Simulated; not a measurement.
# Eu2Si2Pt2, PBE +U: a self-consistent calculation at fixed positions

Program: an electronic-structure code (development build), plane waves with its own PAW datasets. The cell is a known structure type with other elements put in, at an estimated volume. It was generated, and needn't be a real material.

## Input

Lengths are in Å, energies in eV and positions fractional. Keys for the starting density, mixing and convergence are left out.

```yaml
crystal:
  lattice:
    - [-2.24841789, 3.73373727, 3.90437036]
    - [4.49683578, 0.0, 0.0]
    - [2.24841789, 3.73373727, -3.90437036]
  atoms:
    - { symbol: Eu, position: [0.2031, 0.7031, 0.7969] }
    - { symbol: Eu, position: [0.6375, 0.6375, 0.3625] }
    - { symbol: Si, position: [0.6082, 0.3287, 0.9508] }
    - { symbol: Si, position: [0.0492, 0.3287, 0.3918] }
    - { symbol: Pt, position: [0.208, 0.9995, 0.209] }
    - { symbol: Pt, position: [0.791, 0.9995, 0.792] }
kpoints:
  mp_grid: { grid: [4, 5, 4], shift: [0.0, 0.5, 0.0] }
magnetization:
  spin_polarized: true
scf:
  occupations: { method: gaussian, width: 0.2006 }
hamiltonian:
  pseudopotentials: { kind: paw }
  xc: pbe
  hubbard:
    projectors: all-electron-ortho-atomic
    sites: [{ species: Eu, l: f, u_eff: 4.54 }]
basis:
  ecutwfc: 420
```

## Result

- Free energy: -43854.8494 eV per cell, -7309.1416 eV per atom (its zero depends on the PAW datasets)
- Energy extrapolated to zero smearing: -43854.8113 eV per cell
- Valence electrons: 78
- k-points at the start of the run: 27
- Spin: collinear
- Total spin moment of the cell: about 0.1 μB

Electrons near each atom are the smooth valence density's integral over a sphere (radii in Å: Eu 1.40, Si 1.40, Pt 1.40). The spheres may overlap, only waves up to 11 Å⁻¹ are summed, and the values aren't ionic charges. The spin moments are the program's own, from other spheres that don't overlap.

| Atom | Electrons | Spin moment, μB |
|---|---|---|
| Eu 1 | 14.88 | -6.83 |
| Eu 2 | 14.88 | 6.83 |
| Si 3 | 3.22 | 0.01 |
| Si 4 | 3.22 | 0.01 |
| Pt 5 | 16.96 | 0.01 |
| Pt 6 | 16.96 | 0.01 |

Long-wave Fourier components of the smooth valence density, as its integral over the cell times exp(-iG·r), in electrons:

| h k l | d, Å | Re | Im |
|---|---|---|---|
| 0 0 1 | 5.397 | 3.39 | 1.79 |
| 1 0 0 | 5.397 | 3.39 | -1.79 |
| 1 0 -1 | 3.904 | 12.8 | -15.0 |
| 0 1 0 | 3.897 | 13.6 | 17.1 |
| 1 -1 -1 | 3.897 | 13.6 | 17.1 |
| 0 1 1 | 3.852 | 6.07 | 0.00 |
| 1 -1 0 | 3.852 | 6.07 | 0.00 |
| 1 0 1 | 3.734 | -2.59 | 0.00 |
| 1 1 0 | 2.742 | 11.3 | -4.08 |
| 2 -1 -1 | 2.742 | 11.3 | -4.08 |
| 0 1 -1 | 2.742 | 11.3 | -4.08 |
| 1 -1 -2 | 2.742 | 11.3 | -4.08 |
| 0 0 2 | 2.699 | -24.9 | 14.9 |
| 2 0 0 | 2.699 | -24.9 | -14.9 |

This state isn't known to be the ground state.
